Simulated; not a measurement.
# H2Ba2I2, PBEsol: a self-consistent calculation at fixed positions

Program: an electronic-structure code (development build), plane waves with its own PAW datasets. The cell is a crystal's, with a point defect. It was generated, and needn't be a real material.

## Input

Lengths are in Å, energies in eV and positions fractional. Keys for the starting density, mixing and convergence are left out.

```yaml
crystal:
  lattice:
    - [4.944839, -0.013015, -0.066142]
    - [-0.013015, 5.023622, -0.011681]
    - [-0.107775, -0.019034, 8.035601]
  atoms:
    - { symbol: H, position: [0.007123, 0.498503, 0.19648] }
    - { symbol: Ba, position: [0.526523, 0.011729, 0.818702] }
    - { symbol: Ba, position: [0.012676, 0.996325, 0.004759] }
    - { symbol: H, position: [0.503597, 0.499191, 0.003729] }
    - { symbol: I, position: [0.004312, 0.517133, 0.680036] }
    - { symbol: I, position: [0.510971, 0.007132, 0.318122] }
kpoints:
  mp_grid: { grid: [4, 4, 3], shift: [0.0, 0.5, 0.5] }
magnetization:
  spin_polarized: false
scf:
  occupations: { method: fermi_dirac }
  lower_state_search: "off"
hamiltonian:
  pseudopotentials: { kind: paw }
  xc: pbesol
basis:
  ecutwfc: 420
```

## Result

- Free energy: -26621.7229 eV per cell, -4436.9538 eV per atom (its zero depends on the PAW datasets)
- Energy extrapolated to zero smearing: -26621.6831 eV per cell
- Valence electrons: 56
- k-points at the start of the run: 24
- Spin: not polarised

Electrons near each atom are the smooth valence density's integral over a sphere (radii in Å: H 0.66, Ba 1.40, I 1.40). The spheres may overlap, only waves up to 11 Å⁻¹ are summed, and the values aren't ionic charges.

| Atom | Electrons |
|---|---|
| H 1 | 0.51 |
| Ba 2 | 7.46 |
| Ba 3 | 7.47 |
| H 4 | 0.52 |
| I 5 | 15.07 |
| I 6 | 15.04 |

Long-wave Fourier components of the smooth valence density, as the integral over the cell of the density times exp(-iG·r), in electrons:

| h k l | d, Å | Re | Im |
|---|---|---|---|
| 0 0 1 | 8.033 | -0.09 | 5.94 |
| 0 1 0 | 5.024 | 10.7 | 0.55 |
| 1 0 0 | 4.944 | 0.10 | 1.13 |
| 0 1 -1 | 4.269 | 8.10 | 17.1 |
| 1 0 -1 | 4.261 | 2.26 | -17.7 |
| 0 1 1 | 4.250 | 5.22 | -17.9 |
| 1 0 1 | 4.161 | 2.63 | 17.1 |
| 0 0 2 | 4.017 | -14.1 | 3.13 |
| 1 -1 0 | 3.533 | -22.9 | -0.64 |
| 1 1 0 | 3.514 | -22.5 | 3.67 |
| 1 -1 -1 | 3.253 | 11.0 | 2.83 |
| 1 1 -1 | 3.246 | 12.8 | 1.77 |
| 1 -1 1 | 3.215 | 12.3 | -2.72 |
| 1 1 1 | 3.193 | 10.5 | -3.55 |

This state isn't known to be the ground state.
